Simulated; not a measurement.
# FeO3Ba, a composed functional: a self-consistent calculation at fixed positions

Program: an electronic-structure code (development build), plane waves with its own PAW datasets. The cell is strained, with displaced atoms. It was generated, and needn't be a real material.

## Input

Lengths are in Å, energies in eV and positions fractional. Keys for the starting density, mixing and convergence are left out.

```yaml
crystal:
  lattice:
    - [4.119856, 0.038814, 0.100226]
    - [0.038814, 4.086727, 0.036447]
    - [0.100226, 0.036447, 4.060351]
  atoms:
    - { symbol: Fe, position: [0.522654, 0.54443, 0.52536], spin: 4.0 }
    - { symbol: O, position: [0.485822, 0.460076, 0.021311] }
    - { symbol: O, position: [0.025513, 0.497277, 0.500122] }
    - { symbol: O, position: [0.499054, 0.971329, 0.522074] }
    - { symbol: Ba, position: [0.986567, 0.984701, 0.994039] }
kpoints:
  mp_grid: { grid: [3, 3, 3], shift: [0, 0, 0] }
magnetization:
  spin_polarized: true
scf:
  occupations: { method: fermi_dirac }
  lower_state_search: full
hamiltonian:
  pseudopotentials: { kind: paw }
  xc: { preset: r2scan0, exx: 0.296 }
basis:
  ecutwfc: 500
```

## Result

- Free energy: -12154.6926 eV per cell, -2430.9385 eV per atom (its zero depends on the PAW datasets)
- Energy extrapolated to zero smearing: -12154.6919 eV per cell
- Valence electrons: 44
- Spin: collinear
- Total spin moment of the cell: about 4.0 μB

Electrons near each atom are the smooth valence density's integral over a sphere (radii in Å: Fe 1.40, O 0.95, Ba 1.40). The spheres may overlap, only waves up to 11 Å⁻¹ are summed, and the values aren't ionic charges. The spin moments are the program's own, from other spheres that don't overlap.

| Atom | Electrons | Spin moment, μB |
|---|---|---|
| Fe 1 | 15.82 | 3.60 |
| O 2 | 5.64 | -0.08 |
| O 3 | 5.64 | -0.10 |
| O 4 | 5.71 | 0.06 |
| Ba 5 | 7.37 | 0.00 |

Long-wave Fourier components of the smooth valence density, as the integral over the cell of the density times exp(-iG·r), in electrons:

| h k l | d, Å | Re | Im |
|---|---|---|---|
| 1 0 0 | 4.116 | -12.5 | 0.92 |
| 0 1 0 | 4.086 | -12.1 | 3.60 |
| 0 0 1 | 4.056 | -12.4 | 2.24 |
| 1 0 1 | 2.962 | 9.28 | -2.53 |
| 1 1 0 | 2.926 | 8.52 | -2.63 |
| 0 1 1 | 2.904 | 8.57 | -4.88 |
| 1 -1 0 | 2.873 | 9.48 | 2.32 |
| 0 1 -1 | 2.854 | 9.90 | -4.10 |
| 1 0 -1 | 2.821 | 9.42 | 0.68 |
| 1 1 1 | 2.428 | 5.26 | 6.25 |
| 1 -1 1 | 2.369 | 3.14 | -2.66 |
| 1 1 -1 | 2.322 | 3.01 | 5.05 |
| 1 -1 -1 | 2.321 | 3.68 | -3.75 |
| 2 0 0 | 2.058 | 18.5 | -2.64 |

This state isn't known to be the ground state. A hybrid can settle in a wrong state on a partly filled d or f shell, so these values are doubtful.
